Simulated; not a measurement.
# Rb2Cu2Ga2S6, r2SCAN: a self-consistent calculation at fixed positions

Program: an electronic-structure code (development build), plane waves with its own PAW datasets. The cell is a slab in vacuum. It was generated, and needn't be a real material.

## Input

Lengths are in Å, energies in eV and positions fractional. Keys for the starting density, mixing and convergence are left out.

```yaml
crystal:
  lattice:
    - [7.522818, 0.0, 0.0]
    - [0.427472, 9.63207, 0.0]
    - [0.0, 0.0, 19.99684662]
  atoms:
    - { symbol: Rb, position: [0.610179, 0.753775, 0.57493298] }
    - { symbol: Rb, position: [0.532079, 0.24494, 0.48688923] }
    - { symbol: Cu, position: [0.146498, 0.743172, 0.51417988] }
    - { symbol: Cu, position: [0.019769, 0.258192, 0.5414644] }
    - { symbol: Ga, position: [0.017798, 0.001005, 0.43739762] }
    - { symbol: Ga, position: [0.002017, 0.509528, 0.43720522] }
    - { symbol: S, position: [0.91681, 0.757085, 0.44876623] }
    - { symbol: S, position: [0.120644, 0.246418, 0.42506702] }
    - { symbol: S, position: [0.287165, 0.951595, 0.50811795] }
    - { symbol: S, position: [0.870404, 0.458541, 0.55389939] }
    - { symbol: S, position: [0.85637, 0.054918, 0.54553139] }
    - { symbol: S, position: [0.2845, 0.568383, 0.51274508] }
kpoints:
  mp_grid: { grid: [3, 2, 1], shift: [0.0, 0.0, 0.0] }
magnetization:
  spin_polarized: false
scf:
  occupations: { method: fermi_dirac, width: 0.1181 }
  lower_state_search: "off"
hamiltonian:
  pseudopotentials: { kind: paw }
  xc: r2scan
efield:
  axis: 3
  dipole_correction: true
basis:
  ecutwfc: 500
```

## Result

- Free energy: -32836.2372 eV per cell, -2736.3531 eV per atom (its zero depends on the PAW datasets)
- Energy extrapolated to zero smearing: -32835.9853 eV per cell
- Valence electrons: 118
- k-points at the start of the run: 4
- Spin: not polarised

Electrons near each atom are the smooth valence density's integral over a sphere (radii in Å: Rb 1.40, Cu 1.40, Ga 1.40, S 1.32). The spheres may overlap, only waves up to 11 Å⁻¹ are summed, and the values aren't ionic charges.

| Atom | Electrons |
|---|---|
| Rb 1 | 7.46 |
| Rb 2 | 7.45 |
| Cu 3 | 19.11 |
| Cu 4 | 18.42 |
| Ga 5 | 11.75 |
| Ga 6 | 11.67 |
| S 7 | 5.32 |
| S 8 | 5.16 |
| S 9 | 5.20 |
| S 10 | 5.21 |
| S 11 | 5.19 |
| S 12 | 5.48 |

Long-wave Fourier components of the smooth valence density, as its integral over the cell times exp(-iG·r), in electrons:

| h k l | d, Å | Re | Im |
|---|---|---|---|
| 0 0 1 | 19.997 | -111 | -0.21 |
| 0 0 2 | 9.998 | 92.7 | -0.34 |
| 0 1 0 | 9.632 | -0.76 | 1.28 |
| 0 1 1 | 8.678 | -0.17 | -2.27 |
| 0 1 -1 | 8.678 | 1.50 | -0.61 |
| 1 0 0 | 7.515 | 52.5 | -15.1 |
| 1 0 1 | 7.035 | -52.7 | 8.81 |
| 1 0 -1 | 7.035 | -45.9 | 21.9 |
| 0 1 2 | 6.937 | 0.34 | 3.42 |
| 0 1 -2 | 6.937 | -1.17 | 0.44 |
| 0 0 3 | 6.666 | -67.2 | 2.08 |
| 1 1 0 | 6.057 | 6.59 | -7.04 |
| 1 0 2 | 6.008 | 45.6 | -5.32 |
| 1 0 -2 | 6.008 | 34.9 | -26.8 |

This state isn't known to be the ground state.
